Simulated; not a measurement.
# Al16As15, r2SCAN: a self-consistent calculation at fixed positions

Program: an electronic-structure code (development build), plane waves with its own PAW datasets. The cell is a crystal's, with a point defect. It was generated, and needn't be a real material.

## Input

Lengths are in Å, energies in eV and positions fractional. Keys for the starting density, mixing and convergence are left out.

```yaml
crystal:
  lattice:
    - [-5.67394634, 5.67394634, 5.67394634]
    - [5.67394634, -5.67394634, 5.67394634]
    - [5.67394634, 5.67394634, -5.67394634]
  atoms:
    - { symbol: Al, position: [0.0, 0.0, 0.0], spin: 0.25 }
    - { symbol: Al, position: [0.0, 0.25, 0.75], spin: 0.25 }
    - { symbol: Al, position: [0.0, 0.5, 0.5] }
    - { symbol: Al, position: [0.0, 0.75, 0.25] }
    - { symbol: Al, position: [0.25, 0.0, 0.75], spin: 0.25 }
    - { symbol: Al, position: [0.25, 0.25, 0.5] }
    - { symbol: Al, position: [0.25, 0.5, 0.25] }
    - { symbol: Al, position: [0.25, 0.75, 0.0] }
    - { symbol: Al, position: [0.5, 0.0, 0.5] }
    - { symbol: Al, position: [0.5, 0.25, 0.25] }
    - { symbol: Al, position: [0.5, 0.5, 0.0] }
    - { symbol: Al, position: [0.5, 0.75, 0.75] }
    - { symbol: Al, position: [0.75, 0.0, 0.25] }
    - { symbol: Al, position: [0.75, 0.25, 0.0] }
    - { symbol: Al, position: [0.75, 0.5, 0.75] }
    - { symbol: Al, position: [0.75, 0.75, 0.5], spin: 0.25 }
    - { symbol: As, position: [0.25, 0.25, 0.25] }
    - { symbol: As, position: [0.25, 0.5, 0.0] }
    - { symbol: As, position: [0.25, 0.75, 0.75] }
    - { symbol: As, position: [0.25, 0.0, 0.5] }
    - { symbol: As, position: [0.5, 0.25, 0.0] }
    - { symbol: As, position: [0.5, 0.5, 0.75] }
    - { symbol: As, position: [0.5, 0.75, 0.5] }
    - { symbol: As, position: [0.5, 0.0, 0.25] }
    - { symbol: As, position: [0.75, 0.25, 0.75] }
    - { symbol: As, position: [0.75, 0.5, 0.5] }
    - { symbol: As, position: [0.75, 0.75, 0.25] }
    - { symbol: As, position: [0.75, 0.0, 0.0] }
    - { symbol: As, position: [0.0, 0.25, 0.5] }
    - { symbol: As, position: [0.0, 0.5, 0.25] }
    - { symbol: As, position: [0.0, 0.75, 0.0] }
kpoints:
  mp_grid: { grid: [3, 3, 3], shift: [0.5, 0.5, 0.5] }
magnetization:
  spin_polarized: true
scf:
  occupations: { method: fermi_dirac }
hamiltonian:
  pseudopotentials: { kind: paw }
  xc: r2scan
basis:
  ecutwfc: 500
total_charge: 2
```

## Result

- Free energy: -81643.4528 eV per cell, -2633.6598 eV per atom (its zero depends on the PAW datasets)
- Energy extrapolated to zero smearing: -81643.3893 eV per cell
- Valence electrons: 271
- k-points at the start of the run: 4
- Spin: collinear

Electrons near each atom are the smooth valence density's integral over a sphere (radii in Å: Al 1.40, As 1.40). The spheres may overlap, only waves up to 11 Å⁻¹ are summed, and the values aren't ionic charges. The spin moments are the program's own, from other spheres that don't overlap.

| Atom | Electrons | Spin moment, μB |
|---|---|---|
| Al 1 | 1.94 | 0.02 |
| Al 2 | 1.94 | 0.02 |
| Al 3 | 2.14 | 0.00 |
| Al 4 | 2.14 | 0.00 |
| Al 5 | 1.94 | 0.02 |
| Al 6 | 2.14 | 0.00 |
| Al 7 | 2.14 | 0.00 |
| Al 8 | 2.14 | 0.00 |
| Al 9 | 2.14 | 0.00 |
| Al 10 | 2.14 | 0.00 |
| Al 11 | 2.14 | 0.00 |
| Al 12 | 2.14 | 0.00 |
| Al 13 | 2.14 | 0.00 |
| Al 14 | 2.14 | 0.00 |
| Al 15 | 2.14 | 0.00 |
| Al 16 | 1.94 | 0.02 |
| As 17 | 14.29 | 0.01 |
| As 18 | 14.29 | 0.01 |
| As 19 | 14.29 | 0.01 |
| As 20 | 14.29 | 0.01 |
| As 21 | 14.29 | 0.01 |
| As 22 | 14.29 | 0.01 |
| As 23 | 14.29 | 0.01 |
| As 24 | 14.29 | 0.01 |
| As 25 | 14.29 | 0.01 |
| As 26 | 14.29 | 0.01 |
| As 27 | 14.29 | 0.01 |
| As 28 | 14.29 | 0.01 |
| As 29 | 14.29 | 0.01 |
| As 30 | 14.29 | 0.01 |
| As 31 | 14.29 | 0.01 |

Long-wave Fourier components of the smooth valence density, as its integral over the cell times exp(-iG·r), in electrons:

| h k l | d, Å | Re | Im |
|---|---|---|---|
| 0 0 1 | 8.024 | 0.00 | -14.2 |
| 0 1 0 | 8.024 | -14.2 | 0.00 |
| 0 1 -1 | 8.024 | 0.00 | 14.2 |
| 1 0 0 | 8.024 | -14.2 | 0.00 |
| 1 0 -1 | 8.024 | 0.00 | 14.2 |
| 1 -1 0 | 8.024 | -14.2 | 0.00 |
| 1 1 -1 | 5.674 | 0.00 | 13.4 |
| 1 -1 1 | 5.674 | 0.00 | -13.4 |
| 1 -1 -1 | 5.674 | 0.00 | 13.4 |
| 0 1 1 | 4.633 | -0.07 | -12.7 |
| 0 1 -2 | 4.633 | 12.7 | -0.07 |
| 0 2 -1 | 4.633 | -0.07 | 12.7 |
| 1 0 1 | 4.633 | -0.07 | -12.7 |
| 1 0 -2 | 4.633 | 12.7 | -0.07 |

This state isn't known to be the ground state.
